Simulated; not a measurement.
# Co5Gd, PBE: a self-consistent calculation at fixed positions

Program: an electronic-structure code (development build), plane waves with its own PAW datasets. The cell is a known structure type with other elements put in, then strained and with its atoms displaced. It was generated, and needn't be a real material.

## Input

Lengths are in Å, energies in eV and positions fractional. Keys for the starting density, mixing and convergence are left out.

```yaml
crystal:
  lattice:
    - [2.562578, 4.134639, 0.065383]
    - [-2.553168, 4.129206, -0.043104]
    - [0.090627, 0.010745, 3.9788]
  atoms:
    - { symbol: Co, position: [0.486277, 0.526586, 0.526197] }
    - { symbol: Co, position: [0.527983, 0.972766, 0.490722] }
    - { symbol: Co, position: [0.988738, 0.495441, 0.489789] }
    - { symbol: Co, position: [0.34133, 0.317229, 0.961178] }
    - { symbol: Co, position: [0.65645, 0.657419, 0.999059] }
    - { symbol: Gd, position: [0.977621, 0.022387, 8.7e-05] }
kpoints:
  mp_grid: { grid: [4, 4, 5], shift: [0.0, 0.0, 0.0] }
magnetization:
  spin_polarized: false
scf:
  occupations: { method: fermi_dirac }
  lower_state_search: "off"
hamiltonian:
  pseudopotentials: { kind: paw }
  xc: pbe
basis:
  ecutwfc: 420
```

## Result

- Free energy: -34955.4104 eV per cell, -5825.9017 eV per atom (its zero depends on the PAW datasets)
- Energy extrapolated to zero smearing: -34954.8580 eV per cell
- Valence electrons: 103
- k-points at the start of the run: 42
- Spin: not polarised

Electrons near each atom are the smooth valence density's integral over a sphere (radii in Å: Co 1.39, Gd 1.40). The spheres may overlap, only waves up to 11 Å⁻¹ are summed, and the values aren't ionic charges.

| Atom | Electrons |
|---|---|
| Co 1 | 17.02 |
| Co 2 | 16.91 |
| Co 3 | 16.82 |
| Co 4 | 16.83 |
| Co 5 | 16.95 |
| Gd 6 | 15.97 |

Long-wave Fourier components of the smooth valence density, as its integral over the cell times exp(-iG·r), in electrons:

| h k l | d, Å | Re | Im |
|---|---|---|---|
| 1 0 0 | 4.351 | -16.9 | 4.13 |
| 0 1 0 | 4.343 | -15.2 | 1.48 |
| 1 1 0 | 4.132 | -14.6 | -3.69 |
| 0 0 1 | 3.976 | -1.44 | 4.11 |
| 1 0 1 | 2.996 | 11.9 | -4.18 |
| 0 1 -1 | 2.985 | 8.37 | -2.71 |
| 0 1 1 | 2.884 | 13.0 | -9.02 |
| 1 0 -1 | 2.878 | 5.84 | 3.42 |
| 1 1 1 | 2.873 | 8.86 | 2.71 |
| 1 1 -1 | 2.857 | 13.5 | -1.01 |
| 1 -1 0 | 2.556 | 20.2 | 7.11 |
| 2 1 0 | 2.427 | 19.2 | -0.66 |
| 1 2 0 | 2.423 | 19.5 | 4.76 |
| 1 -1 1 | 2.194 | 37.6 | 0.43 |

This state isn't known to be the ground state.
